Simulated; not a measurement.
# Sc2Co2TlBi5, r2SCAN: a self-consistent calculation at fixed positions

Program: an electronic-structure code (development build), plane waves with its own PAW datasets. The cell is a crystal's, with a point defect. It was generated, and needn't be a real material.

## Input

Lengths are in Å, energies in eV and positions fractional. Keys for the starting density, mixing and convergence are left out.

```yaml
crystal:
  lattice:
    - [3.500996, 6.024061, -0.149082]
    - [-3.421793, 5.978333, -0.162767]
    - [-0.014168, -4.161737, 6.345029]
  atoms:
    - { symbol: Sc, position: [0.206091, 0.19033, 0.62196] }
    - { symbol: Sc, position: [0.728196, 0.681018, 0.089968] }
    - { symbol: Co, position: [0.993213, 0.002842, 0.013563] }
    - { symbol: Co, position: [0.464927, 0.517769, 0.471081] }
    - { symbol: Tl, position: [0.09136, 0.378134, 0.326399] }
    - { symbol: Bi, position: [0.801479, 0.179715, 0.373473] }
    - { symbol: Bi, position: [0.375382, 0.864225, 0.324371] }
    - { symbol: Bi, position: [0.334157, 0.847833, 0.803158] }
    - { symbol: Bi, position: [0.912459, 0.612566, 0.849532] }
    - { symbol: Bi, position: [0.661736, 0.287662, 0.879488] }
kpoints:
  mp_grid: { grid: [3, 3, 3], shift: [0.0, 0.5, 0.5] }
magnetization:
  spin_polarized: false
scf:
  occupations: { method: cold, width: 0.0292 }
  lower_state_search: "off"
hamiltonian:
  pseudopotentials: { kind: paw }
  xc: r2scan
basis:
  ecutwfc: 500
```

## Result

- Free energy: -88050.8466 eV per cell, -8805.0847 eV per atom (its zero depends on the PAW datasets)
- Energy extrapolated to zero smearing: -88050.8470 eV per cell
- Valence electrons: 144
- k-points at the start of the run: 14
- Spin: not polarised

Electrons near each atom are the smooth valence density's integral over a sphere (radii in Å: Sc 1.40, Co 1.39, Tl 1.40, Bi 1.40). The spheres may overlap, only waves up to 11 Å⁻¹ are summed, and the values aren't ionic charges.

| Atom | Electrons |
|---|---|
| Sc 1 | 9.96 |
| Sc 2 | 10.02 |
| Co 3 | 16.80 |
| Co 4 | 16.47 |
| Tl 5 | 11.48 |
| Bi 6 | 13.08 |
| Bi 7 | 13.04 |
| Bi 8 | 13.00 |
| Bi 9 | 13.09 |
| Bi 10 | 13.12 |

Long-wave Fourier components of the smooth valence density, as its integral over the cell times exp(-iG·r), in electrons:

| h k l | d, Å | Re | Im |
|---|---|---|---|
| 0 0 1 | 6.235 | 2.53 | -1.82 |
| 1 1 -1 | 5.797 | 1.84 | 6.48 |
| 1 0 0 | 5.702 | 3.54 | 0.96 |
| 0 1 0 | 5.631 | 0.15 | -1.90 |
| 1 0 -1 | 5.120 | 20.3 | 24.2 |
| 0 1 -1 | 5.095 | 19.1 | 17.7 |
| 1 1 0 | 4.932 | 22.7 | -25.1 |
| 1 1 -2 | 3.783 | 27.9 | -7.15 |
| 1 0 1 | 3.656 | 24.6 | 19.4 |
| 0 1 1 | 3.627 | 13.2 | 13.2 |
| 2 1 -1 | 3.481 | 20.4 | 4.00 |
| 1 -1 0 | 3.461 | 4.36 | 1.23 |
| 1 2 -1 | 3.441 | 30.1 | -5.61 |
| 0 1 -2 | 3.212 | -6.76 | 3.25 |

This state isn't known to be the ground state.
